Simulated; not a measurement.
# F6ReK2, PBE: a self-consistent calculation at fixed positions

Program: an electronic-structure code (development build), plane waves with its own PAW datasets. The cell matches entry 2106284 of the Crystallography Open Database, at 1.007 times its volume per atom.

## Input

Lengths are in Å, energies in eV and positions fractional. Keys for the starting density, mixing and convergence are left out.

```yaml
crystal:
  lattice:
    - [5.89224418, 0.0, 0.0]
    - [-2.94612209, 5.10282979, 0.0]
    - [0.0, 0.0, 4.62138764]
  atoms:
    - { symbol: F, position: [0.1617, 0.8383, 0.7724] }
    - { symbol: F, position: [0.1617, 0.3234, 0.7724] }
    - { symbol: F, position: [0.6766, 0.8383, 0.7724] }
    - { symbol: F, position: [0.8383, 0.1617, 0.2276] }
    - { symbol: F, position: [0.3234, 0.1617, 0.2276] }
    - { symbol: F, position: [0.8383, 0.6766, 0.2276] }
    - { symbol: Re, position: [0.0, 0.0, 0.0] }
    - { symbol: K, position: [0.3333, 0.6667, 0.3007] }
    - { symbol: K, position: [0.6667, 0.3333, 0.6993] }
kpoints:
  mp_grid: { grid: [4, 4, 4], shift: [0.0, 0.0, 0.5] }
magnetization:
  spin_polarized: true
scf:
  occupations: { method: fermi_dirac }
hamiltonian:
  pseudopotentials: { kind: paw }
  xc: pbe
basis:
  ecutwfc: 420
```

## Result

- Free energy: -18799.5798 eV per cell, -2088.8422 eV per atom (its zero depends on the PAW datasets)
- Energy extrapolated to zero smearing: -18799.5796 eV per cell
- Valence electrons: 75
- k-points at the start of the run: 20
- Spin: collinear
- Total spin moment of the cell: about 3.0 μB

Electrons near each atom are the smooth valence density's integral over a sphere (radii in Å: F 0.96, Re 1.40, K 1.40). The spheres may overlap, only waves up to 11 Å⁻¹ are summed, and the values aren't ionic charges. The spin moments are the program's own, from other spheres that don't overlap.

| Atom | Electrons | Spin moment, μB |
|---|---|---|
| F 1 | 6.73 | 0.07 |
| F 2 | 6.73 | 0.07 |
| F 3 | 6.73 | 0.07 |
| F 4 | 6.73 | 0.07 |
| F 5 | 6.73 | 0.07 |
| F 6 | 6.73 | 0.07 |
| Re 7 | 14.17 | 1.42 |
| K 8 | 7.81 | 0.00 |
| K 9 | 7.81 | 0.00 |

Long-wave Fourier components of the smooth valence density, as its integral over the cell times exp(-iG·r), in electrons:

| h k l | d, Å | Re | Im |
|---|---|---|---|
| 1 -1 0 | 5.103 | 12.5 | 0.00 |
| 1 0 0 | 5.103 | 12.5 | 0.00 |
| 0 1 0 | 5.103 | 12.5 | 0.00 |
| 0 0 1 | 4.621 | 12.2 | 0.00 |
| 1 -1 1 | 3.425 | 11.7 | 0.00 |
| 1 -1 -1 | 3.425 | 11.8 | 0.00 |
| 0 1 1 | 3.425 | 11.7 | 0.00 |
| 0 1 -1 | 3.425 | 11.8 | 0.00 |
| 1 0 1 | 3.425 | 11.8 | 0.00 |
| 1 0 -1 | 3.425 | 11.7 | 0.00 |
| 1 -2 0 | 2.946 | 7.08 | 0.00 |
| 2 -1 0 | 2.946 | 7.08 | 0.00 |
| 1 1 0 | 2.946 | 7.08 | 0.00 |
| 2 -2 0 | 2.551 | -12.4 | 0.00 |

This state isn't known to be the ground state.
